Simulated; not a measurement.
# Ir2LiO6Ag3, a composed functional: a self-consistent calculation at fixed positions

Program: an electronic-structure code (development build), plane waves with its own PAW datasets. The cell matches entry 7700108 of the Crystallography Open Database, at 1.011 times its volume per atom.

## Input

Lengths are in Å, energies in eV and positions fractional. Keys for the starting density, mixing and convergence are left out.

```yaml
crystal:
  lattice:
    - [2.653392, 4.592431, 0.0]
    - [2.653392, -4.592431, 0.0]
    - [1.806397, 0.0, -6.27279]
  atoms:
    - { symbol: Ir, position: [0.3339, 0.6661, 0.0] }
    - { symbol: Ir, position: [0.6661, 0.3339, 0.0] }
    - { symbol: Li, position: [0.0, 0.0, 0.0] }
    - { symbol: O, position: [0.405, 0.405, 0.81] }
    - { symbol: O, position: [0.595, 0.595, 0.19] }
    - { symbol: O, position: [0.727, 0.063, 0.834] }
    - { symbol: O, position: [0.937, 0.273, 0.166] }
    - { symbol: O, position: [0.273, 0.937, 0.166] }
    - { symbol: O, position: [0.063, 0.727, 0.834] }
    - { symbol: Ag, position: [0.832, 0.168, 0.5] }
    - { symbol: Ag, position: [0.168, 0.832, 0.5] }
    - { symbol: Ag, position: [0.5, 0.5, 0.5] }
kpoints:
  mp_grid: { grid: [4, 4, 3], shift: [0.0, 0.0, 0.0] }
magnetization:
  spin_polarized: false
scf:
  occupations: { method: fermi_dirac }
  lower_state_search: "off"
hamiltonian:
  pseudopotentials: { kind: paw }
  xc: { exchange: { slater: 0.25, rpbe: 0.75 }, correlation: pbe }
basis:
  ecutwfc: 420
```

## Result

- Free energy: -49938.9285 eV per cell, -4161.5774 eV per atom (its zero depends on the PAW datasets)
- Energy extrapolated to zero smearing: -49938.7886 eV per cell
- Valence electrons: 130
- k-points at the start of the run: 17
- Spin: not polarised

Electrons near each atom are the smooth valence density's integral over a sphere (radii in Å: Ir 1.40, Li 1.40, O 0.95, Ag 1.40). The spheres may overlap, only waves up to 11 Å⁻¹ are summed, and the values aren't ionic charges.

| Atom | Electrons |
|---|---|
| Ir 1 | 16.14 |
| Ir 2 | 16.14 |
| Li 3 | 3.47 |
| O 4 | 5.65 |
| O 5 | 5.65 |
| O 6 | 5.65 |
| O 7 | 5.65 |
| O 8 | 5.65 |
| O 9 | 5.65 |
| Ag 10 | 18.09 |
| Ag 11 | 18.09 |
| Ag 12 | 18.37 |

Long-wave Fourier components of the smooth valence density, as its integral over the cell times exp(-iG·r), in electrons:

| h k l | d, Å | Re | Im |
|---|---|---|---|
| 0 0 1 | 6.273 | -3.74 | 0.00 |
| 1 -1 0 | 4.592 | -11.4 | 0.00 |
| 0 1 0 | 4.458 | -11.4 | 0.00 |
| 1 0 0 | 4.458 | -11.4 | 0.00 |
| 0 1 1 | 4.137 | -9.14 | 0.00 |
| 1 0 1 | 4.137 | -9.14 | 0.00 |
| 1 -1 1 | 3.705 | -10.3 | 0.00 |
| 1 -1 -1 | 3.705 | -10.3 | 0.00 |
| 0 1 -1 | 3.279 | -7.67 | 0.00 |
| 1 0 -1 | 3.279 | -7.67 | 0.00 |
| 0 0 2 | 3.136 | 45.8 | 0.00 |
| 0 1 2 | 2.919 | -7.20 | 0.00 |
| 1 0 2 | 2.919 | -7.20 | 0.00 |
| 1 1 1 | 2.630 | -32.2 | 0.00 |

This state isn't known to be the ground state.
